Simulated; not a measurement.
# SnLi2, PBE: a self-consistent calculation at fixed positions

Program: an electronic-structure code (development build), plane waves with its own PAW datasets. The cell is a known structure type with other elements put in, then strained and with its atoms displaced. It was generated, and needn't be a real material.

## Input

Lengths are in Å, energies in eV and positions fractional. Keys for the starting density, mixing and convergence are left out.

```yaml
crystal:
  lattice:
    - [0.036041, 2.780618, 2.840402]
    - [2.874087, -0.072682, 2.949124]
    - [2.840274, 2.855528, -0.038869]
  atoms:
    - { symbol: Sn, position: [0.995339, 0.992328, 0.999233] }
    - { symbol: Li, position: [0.256737, 0.261089, 0.244391] }
    - { symbol: Li, position: [0.751746, 0.75374, 0.745505] }
kpoints:
  mp_grid: { grid: [6, 5, 5], shift: [0.0, 0.0, 0.0] }
magnetization:
  spin_polarized: false
scf:
  occupations: { method: fermi_dirac }
  lower_state_search: "off"
hamiltonian:
  pseudopotentials: { kind: paw }
  xc: pbe
basis:
  ecutwfc: 420
```

## Result

- Free energy: -6432.7647 eV per cell, -2144.2549 eV per atom (its zero depends on the PAW datasets)
- Energy extrapolated to zero smearing: -6432.7422 eV per cell
- Valence electrons: 20
- k-points at the start of the run: 76
- Spin: not polarised

Electrons near each atom are the smooth valence density's integral over a sphere (radii in Å: Sn 1.40, Li 1.40). The spheres may overlap, only waves up to 11 Å⁻¹ are summed, and the values aren't ionic charges.

| Atom | Electrons |
|---|---|
| Sn 1 | 12.47 |
| Li 2 | 3.26 |
| Li 3 | 3.27 |

Long-wave Fourier components of the smooth valence density, as its integral over the cell times exp(-iG·r), in electrons:

| h k l | d, Å | Re | Im |
|---|---|---|---|
| 0 1 0 | 3.394 | 8.87 | 0.44 |
| 0 0 1 | 3.341 | 8.89 | 0.04 |
| 1 1 1 | 3.283 | 8.86 | 0.72 |
| 1 0 0 | 3.228 | 8.55 | 0.26 |
| 1 1 0 | 2.911 | 4.24 | 0.89 |
| 1 0 1 | 2.852 | 4.16 | 0.25 |
| 0 1 1 | 2.838 | 4.13 | 0.47 |
| 0 1 -1 | 2.091 | 8.49 | 0.00 |
| 1 2 1 | 2.057 | 8.32 | 0.44 |
| 1 1 2 | 2.014 | 8.19 | 0.43 |
| 1 -1 0 | 2.010 | 8.19 | -0.04 |
| 1 0 -1 | 2.008 | 8.18 | -0.04 |
| 2 1 1 | 1.987 | 8.05 | 0.38 |
| 1 2 0 | 1.785 | 4.50 | 0.54 |

This state isn't known to be the ground state.
